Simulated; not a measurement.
# P, r2SCAN: a self-consistent calculation at fixed positions

Program: an electronic-structure code (development build), plane waves with its own PAW datasets. The system is an isolated atom, molecule or cluster in a periodic box.

## Input

Lengths are in Å, energies in eV and positions fractional. Keys for the starting density, mixing and convergence are left out.

```yaml
crystal:
  lattice:
    - [9.090251, 0.0, 0.0]
    - [0.0, 11.610663, 0.0]
    - [0.0, 0.0, 9.511883]
  atoms:
    - { symbol: P, position: [0.075668, 0.41323, 0.220734] }
kpoints:
  mp_grid: { grid: [1, 1, 1], shift: [0.0, 0.0, 0.0] }
magnetization:
  spin_polarized: false
scf:
  occupations: { method: fermi_dirac, width: 0.0287 }
  lower_state_search: "off"
hamiltonian:
  pseudopotentials: { kind: paw }
  xc: r2scan
basis:
  ecutwfc: 500
```

## Result

- Free energy: -753.4236 eV per cell, -753.4236 eV per atom (its zero depends on the PAW datasets)
- Energy extrapolated to zero smearing: -753.3639 eV per cell
- Valence electrons: 5
- k-points at the start of the run: 1
- Spin: not polarised

Electrons near each atom are the smooth valence density's integral over a sphere (radii in Å: P 1.39). The spheres may overlap, only waves up to 11 Å⁻¹ are summed, and the values aren't ionic charges.

| Atom | Electrons |
|---|---|
| P 1 | 3.68 |

Long-wave Fourier components of the smooth valence density, as its integral over the cell times exp(-iG·r), in electrons:

| h k l | d, Å | Re | Im |
|---|---|---|---|
| 0 1 0 | 11.611 | -3.95 | -2.40 |
| 0 0 1 | 9.512 | 0.81 | -4.38 |
| 1 0 0 | 9.090 | 3.92 | -2.02 |
| 0 1 1 | 7.358 | -2.75 | 3.08 |
| 0 1 -1 | 7.358 | 1.46 | -3.86 |
| 1 1 0 | 7.157 | -4.07 | -0.28 |
| 1 -1 0 | 7.157 | -2.13 | 3.48 |
| 1 0 1 | 6.572 | -1.13 | -3.77 |
| 1 0 -1 | 6.572 | 2.41 | 3.11 |
| 0 2 0 | 5.805 | 1.70 | 3.26 |
| 1 1 1 | 5.719 | -0.92 | 3.53 |
| 1 1 -1 | 5.719 | -0.41 | -3.62 |
| 1 -1 1 | 5.719 | 2.71 | 2.44 |
| 1 -1 -1 | 5.719 | -3.40 | -1.31 |

This state isn't known to be the ground state.
